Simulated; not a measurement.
# Fe5Gd, PBE +U: a self-consistent calculation at fixed positions

Program: an electronic-structure code (development build), plane waves with its own PAW datasets. The cell is strained, with displaced atoms. It was generated, and needn't be a real material.

## Input

Lengths are in Å, energies in eV and positions fractional. Keys for the starting density, mixing and convergence are left out.

```yaml
crystal:
  lattice:
    - [2.412925, 4.20455, -0.010364]
    - [-2.444297, 4.222663, 0.000741]
    - [-0.009277, -0.004641, 4.097605]
  atoms:
    - { symbol: Fe, position: [0.519824, 0.428903, 0.517643], spin: 4.0 }
    - { symbol: Fe, position: [0.492099, 0.032075, 0.450091], spin: 4.0 }
    - { symbol: Fe, position: [0.022763, 0.465995, 0.528505], spin: 4.0 }
    - { symbol: Fe, position: [0.278507, 0.394122, 0.036734], spin: 4.0 }
    - { symbol: Fe, position: [0.743457, 0.608987, 0.977388], spin: 4.0 }
    - { symbol: Gd, position: [0.042896, 0.990275, 0.029123], spin: 7.0 }
kpoints:
  mp_grid: { grid: [4, 4, 5], shift: [0.0, 0.5, 0.5] }
magnetization:
  spin_polarized: true
scf:
  occupations: { method: methfessel_paxton, width: 0.1835 }
hamiltonian:
  pseudopotentials: { kind: paw }
  xc: pbe
  hubbard:
    projectors: all-electron-ortho-atomic
    sites:
      - { species: Fe, l: d, u_eff: 6.01 }
      - { species: Gd, l: f, u_eff: 3.74 }
basis:
  ecutwfc: 420
```

## Result

- Free energy: -31714.3107 eV per cell, -5285.7184 eV per atom (its zero depends on the PAW datasets)
- Energy extrapolated to zero smearing: -31714.3120 eV per cell
- Valence electrons: 98
- k-points at the start of the run: 40
- Spin: collinear
- Total spin moment of the cell: about 6.1 μB

Electrons near each atom are the smooth valence density's integral over a sphere (radii in Å: Fe 1.40, Gd 1.40). The spheres may overlap, only waves up to 11 Å⁻¹ are summed, and the values aren't ionic charges. The spin moments are the program's own, from other spheres that don't overlap.

| Atom | Electrons | Spin moment, μB |
|---|---|---|
| Fe 1 | 16.23 | 2.54 |
| Fe 2 | 16.23 | 2.52 |
| Fe 3 | 16.33 | 2.59 |
| Fe 4 | 16.34 | 2.57 |
| Fe 5 | 16.03 | 2.62 |
| Gd 6 | 16.03 | -7.18 |

Long-wave Fourier components of the smooth valence density, as the integral over the cell of the density times exp(-iG·r), in electrons:

| h k l | d, Å | Re | Im |
|---|---|---|---|
| 0 1 0 | 4.222 | -19.7 | -10.3 |
| 1 1 0 | 4.213 | -15.1 | 3.71 |
| 1 0 0 | 4.195 | -3.50 | -4.27 |
| 0 0 1 | 4.098 | 0.07 | -3.81 |
| 0 1 1 | 2.945 | 0.87 | 2.71 |
| 1 1 -1 | 2.941 | 5.56 | -6.80 |
| 1 0 -1 | 2.939 | 23.0 | -4.46 |
| 0 1 -1 | 2.936 | 5.40 | 17.9 |
| 1 1 1 | 2.934 | 12.5 | -4.65 |
| 1 0 1 | 2.924 | 13.5 | 1.29 |
| 1 2 0 | 2.439 | 20.3 | -3.58 |
| 1 -1 0 | 2.429 | 11.4 | -7.96 |
| 2 1 0 | 2.424 | 15.4 | -8.75 |
| 0 2 0 | 2.111 | 32.6 | 7.90 |

This state isn't known to be the ground state.
